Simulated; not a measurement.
# Be3ZnLi, a composed functional: a self-consistent calculation at fixed positions

Program: an electronic-structure code (development build), plane waves with its own PAW datasets. The cell is a known structure type with other elements put in, at an estimated volume. It was generated, and needn't be a real material.

## Input

Lengths are in Å, energies in eV and positions fractional. Keys for the starting density, mixing and convergence are left out.

```yaml
crystal:
  lattice:
    - [3.658298, 0.0, 0.0]
    - [0.0, 3.658298, 0.0]
    - [0.0, 0.0, 3.658298]
  atoms:
    - { symbol: Be, position: [0.0, 0.5, 0.5] }
    - { symbol: Be, position: [0.5, 0.0, 0.5] }
    - { symbol: Be, position: [0.5, 0.5, 0.0] }
    - { symbol: Zn, position: [0.0, 0.0, 0.0] }
    - { symbol: Li, position: [0.5, 0.5, 0.5] }
kpoints:
  mp_grid: { grid: [5, 5, 5], shift: [0.0, 0.0, 0.0] }
magnetization:
  spin_polarized: false
scf:
  occupations: { method: fermi_dirac }
  lower_state_search: "off"
hamiltonian:
  pseudopotentials: { kind: paw }
  xc: { exchange: { pbe: 0.33, rpw86: 0.67 }, correlation: lyp }
basis:
  ecutwfc: 420
```

## Result

- Free energy: -3820.6076 eV per cell, -764.1215 eV per atom (its zero depends on the PAW datasets)
- Energy extrapolated to zero smearing: -3820.5825 eV per cell
- Valence electrons: 21
- k-points at the start of the run: 10
- Spin: not polarised

Electrons near each atom are the smooth valence density's integral over a sphere (radii in Å: Be 1.31, Zn 1.40, Li 1.40). The spheres may overlap, only waves up to 11 Å⁻¹ are summed, and the values aren't ionic charges.

| Atom | Electrons |
|---|---|
| Be 1 | 2.02 |
| Be 2 | 2.02 |
| Be 3 | 2.02 |
| Zn 4 | 11.38 |
| Li 5 | 4.55 |

Long-wave Fourier components of the smooth valence density, as its integral over the cell times exp(-iG·r), in electrons:

| h k l | d, Å | Re | Im |
|---|---|---|---|
| 0 0 1 | 3.658 | 6.14 | 0.00 |
| 0 1 0 | 3.658 | 6.14 | 0.00 |
| 1 0 0 | 3.658 | 6.14 | 0.00 |
| 0 1 1 | 2.587 | 9.16 | 0.00 |
| 0 1 -1 | 2.587 | 9.16 | 0.00 |
| 1 0 1 | 2.587 | 9.16 | 0.00 |
| 1 0 -1 | 2.587 | 9.16 | 0.00 |
| 1 1 0 | 2.587 | 9.16 | 0.00 |
| 1 -1 0 | 2.587 | 9.16 | 0.00 |
| 1 1 1 | 2.112 | 5.40 | 0.00 |
| 1 1 -1 | 2.112 | 5.40 | 0.00 |
| 1 -1 1 | 2.112 | 5.40 | 0.00 |
| 1 -1 -1 | 2.112 | 5.40 | 0.00 |
| 0 0 2 | 1.829 | 7.12 | 0.00 |

This state isn't known to be the ground state.
